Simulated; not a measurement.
# Au4Be4, r2SCAN: a self-consistent calculation at fixed positions

Program: an electronic-structure code (development build), plane waves with its own PAW datasets. The cell is strained, with displaced atoms. It was generated, and needn't be a real material.

## Input

Lengths are in Å, energies in eV and positions fractional. Keys for the starting density, mixing and convergence are left out.

```yaml
crystal:
  lattice:
    - [4.669189, 0.027004, -0.002922]
    - [0.027004, 4.631227, -0.012726]
    - [-0.002922, -0.012726, 4.679135]
  atoms:
    - { symbol: Au, position: [0.162395, 0.1236, 0.149216] }
    - { symbol: Au, position: [0.390029, 0.836674, 0.655555] }
    - { symbol: Au, position: [0.651345, 0.335594, 0.837559] }
    - { symbol: Au, position: [0.83791, 0.693249, 0.315197] }
    - { symbol: Be, position: [0.81622, 0.848747, 0.885293] }
    - { symbol: Be, position: [0.595337, 0.175594, 0.330245] }
    - { symbol: Be, position: [0.329588, 0.689658, 0.146187] }
    - { symbol: Be, position: [0.132396, 0.3444, 0.64532] }
kpoints:
  mp_grid: { grid: [4, 4, 4], shift: [0.5, 0.5, 0.0] }
magnetization:
  spin_polarized: false
scf:
  occupations: { method: fermi_dirac }
  lower_state_search: "off"
hamiltonian:
  pseudopotentials: { kind: paw }
  xc: r2scan
basis:
  ecutwfc: 500
```

## Result

- Free energy: -53027.2684 eV per cell, -6628.4086 eV per atom (its zero depends on the PAW datasets)
- Energy extrapolated to zero smearing: -53027.2350 eV per cell
- Valence electrons: 84
- k-points at the start of the run: 32
- Spin: not polarised

Electrons near each atom are the smooth valence density's integral over a sphere (radii in Å: Au 1.40, Be 1.31). The spheres may overlap, only waves up to 11 Å⁻¹ are summed, and the values aren't ionic charges.

| Atom | Electrons |
|---|---|
| Au 1 | 18.23 |
| Au 2 | 18.19 |
| Au 3 | 18.14 |
| Au 4 | 18.19 |
| Be 5 | 2.42 |
| Be 6 | 2.19 |
| Be 7 | 2.29 |
| Be 8 | 1.84 |

Long-wave Fourier components of the smooth valence density, as its integral over the cell times exp(-iG·r), in electrons:

| h k l | d, Å | Re | Im |
|---|---|---|---|
| 0 0 1 | 4.679 | 2.76 | -0.93 |
| 1 0 0 | 4.669 | -4.96 | 2.56 |
| 0 1 0 | 4.631 | 5.82 | 3.62 |
| 1 1 0 | 3.307 | -1.07 | -20.3 |
| 1 0 -1 | 3.307 | 4.02 | 24.0 |
| 1 0 1 | 3.303 | 1.78 | -25.0 |
| 0 1 -1 | 3.300 | -3.81 | -16.7 |
| 0 1 1 | 3.283 | 4.37 | -23.5 |
| 1 -1 0 | 3.269 | 2.77 | -19.3 |
| 1 1 -1 | 2.707 | 5.96 | -21.6 |
| 1 1 1 | 2.695 | 9.25 | 20.4 |
| 1 -1 1 | 2.684 | 2.35 | -30.3 |
| 1 -1 -1 | 2.676 | 11.7 | 20.1 |
| 0 0 2 | 2.340 | -16.3 | -2.34 |

This state isn't known to be the ground state.
